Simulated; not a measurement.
# P2Sb2Sr2, a composed functional: a self-consistent calculation at fixed positions

Program: an electronic-structure code (development build), plane waves with its own PAW datasets. The cell is a known structure type with other elements put in, at an estimated volume, with no exact symmetry. It was generated, and needn't be a real material.

## Input

Lengths are in Å, energies in eV and positions fractional. Keys for the starting density, mixing and convergence are left out.

```yaml
crystal:
  lattice:
    - [2.41758334, 4.17085049, 0.07794363]
    - [-2.39107785, 4.15554769, -0.04926297]
    - [0.22791478, 0.02966836, 8.53498671]
  atoms:
    - { symbol: P, position: [0.984493, 0.023621, 0.022132] }
    - { symbol: P, position: [0.010435, 0.988834, 0.499348] }
    - { symbol: Sb, position: [0.330268, 0.340317, 0.755772] }
    - { symbol: Sb, position: [0.677083, 0.69177, 0.252699] }
    - { symbol: Sr, position: [0.316109, 0.332554, 0.239122] }
    - { symbol: Sr, position: [0.664814, 0.680554, 0.752482] }
kpoints:
  mp_grid: { grid: [4, 4, 2], shift: [0.0, 0.0, 0.0] }
magnetization:
  spin_polarized: false
scf:
  occupations: { method: fermi_dirac }
  lower_state_search: "off"
hamiltonian:
  pseudopotentials: { kind: paw }
  xc: { exchange: { rpbe: 0.12, b88: 0.88 }, correlation: vwn5 }
basis:
  ecutwfc: 420
```

## Result

- Free energy: -21870.9633 eV per cell, -3645.1606 eV per atom (its zero depends on the PAW datasets)
- Energy extrapolated to zero smearing: -21870.8977 eV per cell
- Valence electrons: 60
- k-points at the start of the run: 20
- Spin: not polarised

Electrons near each atom are the smooth valence density's integral over a sphere (radii in Å: P 1.39, Sb 1.40, Sr 1.40). The spheres may overlap, only waves up to 11 Å⁻¹ are summed, and the values aren't ionic charges.

| Atom | Electrons |
|---|---|
| P 1 | 4.09 |
| P 2 | 4.05 |
| Sb 3 | 13.26 |
| Sb 4 | 13.25 |
| Sr 5 | 8.29 |
| Sr 6 | 8.26 |

Long-wave Fourier components of the smooth valence density, as its integral over the cell times exp(-iG·r), in electrons:

| h k l | d, Å | Re | Im |
|---|---|---|---|
| 0 0 1 | 8.526 | 0.96 | -0.60 |
| 0 0 2 | 4.263 | -29.5 | -0.30 |
| 1 0 0 | 4.172 | -10.0 | -0.05 |
| 1 1 0 | 4.163 | -14.2 | 1.35 |
| 0 1 0 | 4.150 | -9.73 | 0.97 |
| 1 0 1 | 3.823 | 7.98 | -1.83 |
| 0 1 -1 | 3.795 | -8.70 | 0.52 |
| 1 1 1 | 3.751 | -7.85 | 2.50 |
| 1 1 -1 | 3.731 | 7.12 | -1.35 |
| 1 0 -1 | 3.676 | -8.62 | 1.06 |
| 0 1 1 | 3.670 | 7.85 | -3.13 |
| 1 0 2 | 3.058 | 15.9 | -0.65 |
| 0 1 -2 | 3.039 | 16.4 | -0.46 |
| 1 1 2 | 2.988 | 19.3 | -1.88 |

This state isn't known to be the ground state.
